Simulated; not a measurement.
# Cs2I2O6, a composed functional: a self-consistent calculation at fixed positions

Program: an electronic-structure code (development build), plane waves with its own PAW datasets. The cell is strained, with displaced atoms. It was generated, and needn't be a real material.

## Input

Lengths are in Å, energies in eV and positions fractional. Keys for the starting density, mixing and convergence are left out.

```yaml
crystal:
  lattice:
    - [6.351509, 3.879177, 5.219481]
    - [-3.175159, 1.903675, 2.634413]
    - [-0.030804, -3.70314, 2.522963]
  atoms:
    - { symbol: Cs, position: [0.153808, 0.332481, 0.271894] }
    - { symbol: Cs, position: [0.651146, 0.269072, 0.367957] }
    - { symbol: I, position: [0.412794, 0.794255, 0.850829] }
    - { symbol: I, position: [0.923461, 0.776198, 0.745563] }
    - { symbol: O, position: [0.418032, 0.399025, 0.799866] }
    - { symbol: O, position: [0.913444, 0.438398, 0.810523] }
    - { symbol: O, position: [0.43564, 0.850898, 0.364157] }
    - { symbol: O, position: [0.878713, 0.780395, 0.334779] }
    - { symbol: O, position: [0.203093, 0.769764, 0.873597] }
    - { symbol: O, position: [0.706376, 0.746914, 0.807244] }
kpoints:
  mp_grid: { grid: [2, 4, 4], shift: [0.0, 0.5, 0.0] }
magnetization:
  spin_polarized: false
scf:
  occupations: { method: methfessel_paxton, width: 0.0154 }
  lower_state_search: "off"
hamiltonian:
  pseudopotentials: { kind: paw }
  xc: { exchange: r2scan, correlation: pbesol }
basis:
  ecutwfc: 500
```

## Result

- Free energy: -29876.5658 eV per cell, -2987.6566 eV per atom (its zero depends on the PAW datasets)
- Energy extrapolated to zero smearing: -29876.5658 eV per cell
- Valence electrons: 88
- k-points at the start of the run: 16
- Spin: not polarised

Electrons near each atom are the smooth valence density's integral over a sphere (radii in Å: Cs 1.40, I 1.40, O 0.95). The spheres may overlap, only waves up to 11 Å⁻¹ are summed, and the values aren't ionic charges.

| Atom | Electrons |
|---|---|
| Cs 1 | 6.73 |
| Cs 2 | 6.75 |
| I 3 | 15.34 |
| I 4 | 16.48 |
| O 5 | 5.76 |
| O 6 | 6.10 |
| O 7 | 5.58 |
| O 8 | 5.71 |
| O 9 | 5.70 |
| O 10 | 5.62 |

Long-wave Fourier components of the smooth valence density, as the integral over the cell of the density times exp(-iG·r), in electrons:

| h k l | d, Å | Re | Im |
|---|---|---|---|
| 1 0 0 | 9.082 | -0.80 | 1.06 |
| 0 1 0 | 4.542 | -2.17 | 30.0 |
| 2 0 0 | 4.541 | 9.57 | 24.5 |
| 0 0 1 | 4.478 | 5.83 | 23.9 |
| 1 1 0 | 4.100 | -5.98 | 1.01 |
| 1 0 -1 | 4.071 | -1.55 | -9.74 |
| 1 -1 0 | 4.026 | -2.95 | -3.02 |
| 1 0 1 | 3.963 | -3.85 | -6.05 |
| 2 1 0 | 3.249 | -21.0 | 6.63 |
| 2 0 -1 | 3.244 | 17.2 | -3.66 |
| 0 1 -1 | 3.212 | 17.7 | 11.0 |
| 2 -1 0 | 3.175 | 21.9 | -3.72 |
| 0 1 1 | 3.166 | -22.4 | 2.50 |
| 2 0 1 | 3.136 | -19.1 | 9.83 |

This state isn't known to be the ground state.
